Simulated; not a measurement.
# Ce4Cl2N6C2, PBE: a self-consistent calculation at fixed positions

Program: an electronic-structure code (development build), plane waves with its own PAW datasets. The cell matches entry 4313677 of the Crystallography Open Database, at 1.001 times its volume per atom.

## Input

Lengths are in Å, energies in eV and positions fractional. Keys for the starting density, mixing and convergence are left out.

```yaml
crystal:
  lattice:
    - [6.672116, 4.765004, 0.0]
    - [6.672116, -4.765004, 0.0]
    - [0.0, 0.0, -3.941568]
  atoms:
    - { symbol: Ce, position: [0.3624, 0.3624, 0.0] }
    - { symbol: Ce, position: [0.6376, 0.6376, 0.0] }
    - { symbol: Ce, position: [0.21059, 0.78941, 0.5] }
    - { symbol: Ce, position: [0.78941, 0.21059, 0.5] }
    - { symbol: Cl, position: [0.1225, 0.1225, 0.0] }
    - { symbol: Cl, position: [0.8775, 0.8775, 0.0] }
    - { symbol: "N", position: [0.3428, 0.6572, 0.0] }
    - { symbol: "N", position: [0.6572, 0.3428, 0.0] }
    - { symbol: "N", position: [0.4948, 0.1528, 0.5] }
    - { symbol: "N", position: [0.5052, 0.8472, 0.5] }
    - { symbol: "N", position: [0.1528, 0.4948, 0.5] }
    - { symbol: "N", position: [0.8472, 0.5052, 0.5] }
    - { symbol: C, position: [0.5, 0.0, 0.5] }
    - { symbol: C, position: [0.0, 0.5, 0.5] }
kpoints:
  mp_grid: { grid: [3, 3, 5], shift: [0.5, 0.5, 0.5] }
magnetization:
  spin_polarized: false
scf:
  occupations: { method: fermi_dirac }
  lower_state_search: "off"
hamiltonian:
  pseudopotentials: { kind: paw }
  xc: pbe
basis:
  ecutwfc: 420
```

## Result

- Free energy: -31285.0566 eV per cell, -2234.6469 eV per atom (its zero depends on the PAW datasets)
- Energy extrapolated to zero smearing: -31284.5391 eV per cell
- Valence electrons: 100
- k-points at the start of the run: 12
- Spin: not polarised

Electrons near each atom are the smooth valence density's integral over a sphere (radii in Å: Ce 1.40, Cl 1.28, N 1.02, C 1.06). The spheres may overlap, only waves up to 11 Å⁻¹ are summed, and the values aren't ionic charges.

| Atom | Electrons |
|---|---|
| Ce 1 | 9.37 |
| Ce 2 | 9.37 |
| Ce 3 | 9.37 |
| Ce 4 | 9.37 |
| Cl 5 | 6.21 |
| Cl 6 | 6.21 |
| N 7 | 4.85 |
| N 8 | 4.85 |
| N 9 | 5.32 |
| N 10 | 5.32 |
| N 11 | 5.32 |
| N 12 | 5.32 |
| C 13 | 5.16 |
| C 14 | 5.16 |

Long-wave Fourier components of the smooth valence density, as its integral over the cell times exp(-iG·r), in electrons:

| h k l | d, Å | Re | Im |
|---|---|---|---|
| 0 1 0 | 7.755 | -8.55 | 0.00 |
| 1 0 0 | 7.755 | -8.55 | 0.00 |
| 1 1 0 | 6.672 | 8.00 | 0.00 |
| 1 -1 0 | 4.765 | -6.56 | 0.00 |
| 1 2 0 | 4.031 | 11.4 | 0.00 |
| 2 1 0 | 4.031 | 11.4 | 0.00 |
| 0 0 1 | 3.942 | -3.77 | 0.00 |
| 0 2 0 | 3.878 | -5.90 | 0.00 |
| 2 0 0 | 3.878 | -5.90 | 0.00 |
| 0 1 1 | 3.514 | -5.28 | 0.00 |
| 0 1 -1 | 3.514 | -5.28 | 0.00 |
| 1 0 1 | 3.514 | -5.28 | 0.00 |
| 1 0 -1 | 3.514 | -5.28 | 0.00 |
| 1 1 1 | 3.394 | 9.20 | 0.00 |

This state isn't known to be the ground state.
